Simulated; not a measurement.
# Cu2Sc2O4, PBE +U: a self-consistent calculation at fixed positions

Program: an electronic-structure code (development build), plane waves with its own PAW datasets. The cell matches entry 4000158 of the Crystallography Open Database, at 0.978 times its volume per atom.

## Input

Lengths are in Å, energies in eV and positions fractional. Keys for the starting density, mixing and convergence are left out.

```yaml
crystal:
  lattice:
    - [3.19287356, 0.0, 0.0]
    - [-1.59648642, 2.76519807, 0.0]
    - [0.0, 0.0, 11.32526012]
  atoms:
    - { symbol: Cu, position: [0.3333, 0.6667, 0.25] }
    - { symbol: Cu, position: [0.6666, 0.3333, 0.75] }
    - { symbol: Sc, position: [0.0, 0.0, 0.0] }
    - { symbol: Sc, position: [0.0, 0.0, 0.5] }
    - { symbol: O, position: [0.3333, 0.6667, 0.08943] }
    - { symbol: O, position: [0.6666, 0.3333, 0.58943] }
    - { symbol: O, position: [0.3333, 0.6667, 0.41057] }
    - { symbol: O, position: [0.6667, 0.3334, 0.91057] }
kpoints:
  mp_grid: { grid: [6, 6, 2], shift: [0.0, 0.0, 0.0] }
magnetization:
  spin_polarized: false
scf:
  occupations: { method: fermi_dirac }
hamiltonian:
  pseudopotentials: { kind: paw }
  xc: pbe
  hubbard:
    projectors: all-electron-ortho-atomic
    sites: [{ species: Cu, l: d, u_eff: 1.24 }]
basis:
  ecutwfc: 420
```

## Result

- Free energy: -19800.3302 eV per cell, -2475.0413 eV per atom (its zero depends on the PAW datasets)
- Energy extrapolated to zero smearing: -19800.3302 eV per cell
- Valence electrons: 84
- k-points at the start of the run: 40
- Spin: not polarised

Electrons near each atom are the smooth valence density's integral over a sphere (radii in Å: Cu 1.40, Sc 1.40, O 0.95). The spheres may overlap, only waves up to 11 Å⁻¹ are summed, and the values aren't ionic charges.

| Atom | Electrons |
|---|---|
| Cu 1 | 19.09 |
| Cu 2 | 19.09 |
| Sc 3 | 10.07 |
| Sc 4 | 10.06 |
| O 5 | 5.80 |
| O 6 | 5.80 |
| O 7 | 5.80 |
| O 8 | 5.80 |

Eigenvalues of the Hubbard occupation matrices (for one spin):

- Cu 1 3d: 0.85 0.99 0.99 1.00 1.00
- Cu 2 3d: 0.85 0.99 0.99 1.00 1.00

Long-wave Fourier components of the smooth valence density, as its integral over the cell times exp(-iG·r), in electrons:

| h k l | d, Å | Re | Im |
|---|---|---|---|
| 0 0 2 | 5.663 | -7.11 | 0.00 |
| 0 0 4 | 2.831 | 29.7 | 0.00 |
| 0 1 0 | 2.765 | -10.8 | 0.00 |
| 1 -1 0 | 2.765 | -10.8 | -0.01 |
| 1 0 0 | 2.765 | -10.8 | -0.01 |
| 0 1 1 | 2.686 | 31.5 | 0.00 |
| 0 1 -1 | 2.686 | -31.5 | 0.00 |
| 1 -1 1 | 2.686 | 31.5 | 0.01 |
| 1 -1 -1 | 2.686 | -31.5 | -0.01 |
| 1 0 1 | 2.686 | -31.5 | -0.01 |
| 1 0 -1 | 2.686 | 31.5 | 0.01 |
| 0 1 2 | 2.485 | 20.4 | 0.00 |
| 0 1 -2 | 2.485 | 20.4 | 0.00 |
| 1 -1 2 | 2.485 | 20.4 | 0.00 |

This state isn't known to be the ground state.
